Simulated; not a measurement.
# Cd4Sr2, a composed functional: a self-consistent calculation at fixed positions

Program: an electronic-structure code (development build), plane waves with its own PAW datasets. The cell is a known structure type with other elements put in, at an estimated volume. It was generated, and needn't be a real material.

## Input

Lengths are in Å, energies in eV and positions fractional. Keys for the starting density, mixing and convergence are left out.

```yaml
crystal:
  lattice:
    - [0.0, 4.214335, 4.214335]
    - [4.214335, 0.0, 4.214335]
    - [4.214335, 4.214335, 0.0]
  atoms:
    - { symbol: Cd, position: [0.625, 0.625, 0.625] }
    - { symbol: Cd, position: [0.125, 0.625, 0.625] }
    - { symbol: Cd, position: [0.625, 0.625, 0.125] }
    - { symbol: Cd, position: [0.625, 0.125, 0.625] }
    - { symbol: Sr, position: [0.0, 0.0, 0.0] }
    - { symbol: Sr, position: [0.25, 0.25, 0.25] }
kpoints:
  mp_grid: { grid: [4, 4, 4], shift: [0.0, 0.0, 0.0] }
magnetization:
  spin_polarized: false
scf:
  occupations: { method: fermi_dirac }
  lower_state_search: "off"
hamiltonian:
  pseudopotentials: { kind: paw }
  xc: { exchange: b88, correlation: pbe }
basis:
  ecutwfc: 420
```

## Result

- Free energy: -40209.6887 eV per cell, -6701.6148 eV per atom (its zero depends on the PAW datasets)
- Energy extrapolated to zero smearing: -40209.6196 eV per cell
- Valence electrons: 100
- k-points at the start of the run: 8
- Spin: not polarised

Electrons near each atom are the smooth valence density's integral over a sphere (radii in Å: Cd 1.40, Sr 1.40). The spheres may overlap, only waves up to 11 Å⁻¹ are summed, and the values aren't ionic charges.

| Atom | Electrons |
|---|---|
| Cd 1 | 18.83 |
| Cd 2 | 18.83 |
| Cd 3 | 18.83 |
| Cd 4 | 18.83 |
| Sr 5 | 8.09 |
| Sr 6 | 8.09 |

Long-wave Fourier components of the smooth valence density, as its integral over the cell times exp(-iG·r), in electrons:

| h k l | d, Å | Re | Im |
|---|---|---|---|
| 0 0 1 | 4.866 | -17.0 | 17.0 |
| 0 1 0 | 4.866 | -17.0 | 17.0 |
| 1 0 0 | 4.866 | -17.0 | 17.0 |
| 1 1 1 | 4.866 | -17.0 | -17.0 |
| 1 2 1 | 2.980 | 9.05 | 0.00 |
| 2 1 1 | 2.980 | 9.05 | 0.00 |
| 0 1 -1 | 2.980 | 9.05 | 0.00 |
| 1 0 -1 | 2.980 | 9.05 | 0.00 |
| 1 1 2 | 2.980 | 9.05 | 0.00 |
| 1 -1 0 | 2.980 | 9.05 | 0.00 |
| 0 1 2 | 2.541 | 20.5 | 20.5 |
| 0 2 1 | 2.541 | 20.5 | 20.5 |
| 1 0 2 | 2.541 | 20.5 | 20.5 |
| 1 1 -1 | 2.541 | 20.5 | -20.5 |

This state isn't known to be the ground state.
